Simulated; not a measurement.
# Sr4F4Cl4, PBE: a self-consistent calculation at fixed positions

Program: an electronic-structure code (development build), plane waves with its own PAW datasets. The cell is disordered. It was generated, and needn't be a real material.

## Input

Lengths are in Å, energies in eV and positions fractional. Keys for the starting density, mixing and convergence are left out.

```yaml
crystal:
  lattice:
    - [6.269461, -0.647423, 0.335465]
    - [0.346665, 6.588242, 0.129262]
    - [-0.990673, -0.885806, 5.852887]
  atoms:
    - { symbol: Sr, position: [0.286841, 0.707695, 0.746514] }
    - { symbol: Sr, position: [0.424556, 0.241279, 0.07387] }
    - { symbol: Sr, position: [0.916507, 0.084773, 0.684836] }
    - { symbol: Sr, position: [0.757432, 0.826564, 0.129445] }
    - { symbol: F, position: [0.627108, 0.775617, 0.529133] }
    - { symbol: F, position: [0.367233, 0.676228, 0.18567] }
    - { symbol: F, position: [0.873131, 0.610258, 0.755455] }
    - { symbol: F, position: [0.087242, 0.647372, 0.316452] }
    - { symbol: Cl, position: [0.437557, 0.079433, 0.552241] }
    - { symbol: Cl, position: [0.116967, 0.356512, 0.40353] }
    - { symbol: Cl, position: [0.889918, 0.400458, 0.079713] }
    - { symbol: Cl, position: [0.609399, 0.404537, 0.694031] }
kpoints:
  mp_grid: { grid: [3, 3, 3], shift: [0.5, 0.0, 0.5] }
magnetization:
  spin_polarized: false
scf:
  occupations: { method: fermi_dirac }
  lower_state_search: "off"
hamiltonian:
  pseudopotentials: { kind: paw }
  xc: pbe
basis:
  ecutwfc: 420
```

## Result

- Free energy: -21735.0162 eV per cell, -1811.2513 eV per atom (its zero depends on the PAW datasets)
- Energy extrapolated to zero smearing: -21734.9120 eV per cell
- Valence electrons: 96
- k-points at the start of the run: 14
- Spin: not polarised

Electrons near each atom are the smooth valence density's integral over a sphere (radii in Å: Sr 1.40, F 0.96, Cl 1.28). The spheres may overlap, only waves up to 11 Å⁻¹ are summed, and the values aren't ionic charges.

| Atom | Electrons |
|---|---|
| Sr 1 | 8.01 |
| Sr 2 | 7.98 |
| Sr 3 | 8.03 |
| Sr 4 | 7.98 |
| F 5 | 6.68 |
| F 6 | 6.64 |
| F 7 | 6.67 |
| F 8 | 6.70 |
| Cl 9 | 6.28 |
| Cl 10 | 6.33 |
| Cl 11 | 6.30 |
| Cl 12 | 6.33 |

Long-wave Fourier components of the smooth valence density, as its integral over the cell times exp(-iG·r), in electrons:

| h k l | d, Å | Re | Im |
|---|---|---|---|
| 0 1 0 | 6.523 | -10.8 | 10.6 |
| 1 0 0 | 6.269 | -1.53 | 2.91 |
| 0 0 1 | 5.913 | -4.97 | 2.63 |
| 0 1 -1 | 4.729 | -7.09 | -6.46 |
| 1 -1 0 | 4.670 | -5.54 | 3.85 |
| 1 0 -1 | 4.546 | 8.53 | 3.12 |
| 1 1 0 | 4.384 | -8.10 | 3.39 |
| 0 1 1 | 4.100 | -1.61 | 1.01 |
| 1 0 1 | 4.093 | -9.10 | 1.50 |
| 1 1 -1 | 3.846 | -2.51 | -7.12 |
| 1 -1 1 | 3.708 | 8.37 | -3.97 |
| 1 -1 -1 | 3.623 | -7.52 | -8.32 |
| 1 1 1 | 3.267 | 10.9 | 10.8 |
| 0 2 0 | 3.262 | -15.8 | -9.50 |

This state isn't known to be the ground state.
